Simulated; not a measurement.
# Sb4Pr2Pd2, PBE: a self-consistent calculation at fixed positions

Program: an electronic-structure code (development build), plane waves with its own PAW datasets. The cell is strained, with displaced atoms. It was generated, and needn't be a real material.

## Input

Lengths are in Å, energies in eV and positions fractional. Keys for the starting density, mixing and convergence are left out.

```yaml
crystal:
  lattice:
    - [4.334314, 0.036265, -0.048028]
    - [0.036265, 4.605417, 0.0538]
    - [-0.105353, 0.118015, 9.518208]
  atoms:
    - { symbol: Sb, position: [0.773018, 0.23682, 0.509195] }
    - { symbol: Sb, position: [0.222619, 0.739049, 0.472135] }
    - { symbol: Sb, position: [0.252654, 0.209451, 0.636148] }
    - { symbol: Sb, position: [0.773587, 0.747542, 0.343703] }
    - { symbol: Pr, position: [0.308338, 0.238114, 0.276635] }
    - { symbol: Pr, position: [0.750121, 0.752701, 0.748202] }
    - { symbol: Pd, position: [0.760702, 0.228892, 0.009858] }
    - { symbol: Pd, position: [0.248169, 0.792779, 0.002087] }
kpoints:
  mp_grid: { grid: [4, 4, 2], shift: [0.0, 0.5, 0.5] }
magnetization:
  spin_polarized: false
scf:
  occupations: { method: fermi_dirac }
  lower_state_search: "off"
hamiltonian:
  pseudopotentials: { kind: paw }
  xc: pbe
basis:
  ecutwfc: 420
```

## Result

- Free energy: -53744.6982 eV per cell, -6718.0873 eV per atom (its zero depends on the PAW datasets)
- Energy extrapolated to zero smearing: -53744.2831 eV per cell
- Valence electrons: 122
- k-points at the start of the run: 16
- Spin: not polarised

Electrons near each atom are the smooth valence density's integral over a sphere (radii in Å: Sb 1.40, Pr 1.40, Pd 1.40). The spheres may overlap, only waves up to 11 Å⁻¹ are summed, and the values aren't ionic charges.

| Atom | Electrons |
|---|---|
| Sb 1 | 13.78 |
| Sb 2 | 13.85 |
| Sb 3 | 13.60 |
| Sb 4 | 13.67 |
| Pr 5 | 10.61 |
| Pr 6 | 10.45 |
| Pd 7 | 17.00 |
| Pd 8 | 17.00 |

Long-wave Fourier components of the smooth valence density, as its integral over the cell times exp(-iG·r), in electrons:

| h k l | d, Å | Re | Im |
|---|---|---|---|
| 0 0 1 | 9.514 | -12.6 | -3.87 |
| 0 0 2 | 4.757 | 29.4 | 2.45 |
| 0 1 0 | 4.604 | 9.67 | -0.05 |
| 1 0 0 | 4.333 | 3.19 | 0.39 |
| 0 1 1 | 4.184 | 6.80 | 3.77 |
| 0 1 -1 | 4.105 | 0.42 | 0.10 |
| 1 0 -1 | 3.977 | -2.98 | 1.02 |
| 1 0 1 | 3.910 | -2.04 | 3.02 |
| 0 1 2 | 3.349 | -17.0 | -6.56 |
| 0 1 -2 | 3.269 | 25.2 | -0.55 |
| 1 0 -2 | 3.240 | 15.6 | -3.52 |
| 1 1 0 | 3.182 | 12.1 | 0.31 |
| 0 0 3 | 3.171 | 27.2 | -3.31 |
| 1 0 2 | 3.168 | -4.66 | -1.63 |

This state isn't known to be the ground state.
